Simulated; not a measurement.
# Ag6S2I2, a composed functional: a self-consistent calculation at fixed positions

Program: an electronic-structure code (development build), plane waves with its own PAW datasets. The cell is strained, with displaced atoms. It was generated, and needn't be a real material.

## Input

Lengths are in Å, energies in eV and positions fractional. Keys for the starting density, mixing and convergence are left out.

```yaml
crystal:
  lattice:
    - [9.673082, 0.1082, -0.055414]
    - [0.0541, 4.808945, 0.128716]
    - [-0.027707, 0.128716, 4.656933]
  atoms:
    - { symbol: Ag, position: [0.266195, 0.519617, 0.999909] }
    - { symbol: Ag, position: [0.754824, 0.471694, 0.015964] }
    - { symbol: Ag, position: [0.998188, 0.49215, 0.445755] }
    - { symbol: Ag, position: [0.513483, 0.5108, 0.487111] }
    - { symbol: Ag, position: [0.253765, 0.965962, 0.489153] }
    - { symbol: Ag, position: [0.743678, 0.960405, 0.515945] }
    - { symbol: S, position: [0.234623, 0.535097, 0.483005] }
    - { symbol: S, position: [0.74099, 0.527229, 0.494385] }
    - { symbol: I, position: [0.99283, 0.947117, 0.042007] }
    - { symbol: I, position: [0.501322, 0.00228, 0.004674] }
kpoints:
  mp_grid: { grid: [2, 4, 4], shift: [0.5, 0.0, 0.5] }
magnetization:
  spin_polarized: false
scf:
  occupations: { method: fermi_dirac }
  lower_state_search: "off"
hamiltonian:
  pseudopotentials: { kind: paw }
  xc: { exchange: { rpw86: 0.29, b88: 0.71 }, correlation: lyp }
basis:
  ecutwfc: 420
```

## Result

- Free energy: -62578.2685 eV per cell, -6257.8268 eV per atom (its zero depends on the PAW datasets)
- Energy extrapolated to zero smearing: -62578.2681 eV per cell
- Valence electrons: 160
- k-points at the start of the run: 16
- Spin: not polarised

Electrons near each atom are the smooth valence density's integral over a sphere (radii in Å: Ag 1.40, S 1.32, I 1.40). The spheres may overlap, only waves up to 11 Å⁻¹ are summed, and the values aren't ionic charges.

| Atom | Electrons |
|---|---|
| Ag 1 | 18.16 |
| Ag 2 | 18.18 |
| Ag 3 | 18.15 |
| Ag 4 | 18.15 |
| Ag 5 | 18.25 |
| Ag 6 | 18.26 |
| S 7 | 5.95 |
| S 8 | 6.06 |
| I 9 | 15.15 |
| I 10 | 15.13 |

Long-wave Fourier components of the smooth valence density, as its integral over the cell times exp(-iG·r), in electrons:

| h k l | d, Å | Re | Im |
|---|---|---|---|
| 1 0 0 | 9.671 | -2.16 | 2.69 |
| 2 0 0 | 4.835 | -13.2 | 0.99 |
| 0 1 0 | 4.803 | -14.4 | 12.7 |
| 0 0 1 | 4.652 | -12.7 | -12.1 |
| 1 1 0 | 4.341 | 3.20 | 1.23 |
| 1 -1 0 | 4.263 | -4.76 | -3.08 |
| 1 0 -1 | 4.213 | 1.01 | 6.15 |
| 1 0 1 | 4.171 | -0.94 | -7.68 |
| 2 1 0 | 3.447 | 1.05 | -3.32 |
| 0 1 1 | 3.436 | 1.23 | -0.41 |
| 2 0 -1 | 3.373 | 1.65 | 15.3 |
| 2 -1 0 | 3.369 | 0.92 | 2.80 |
| 2 0 1 | 3.331 | 2.19 | 0.29 |
| 0 1 -1 | 3.254 | -0.22 | -9.75 |

This state isn't known to be the ground state.
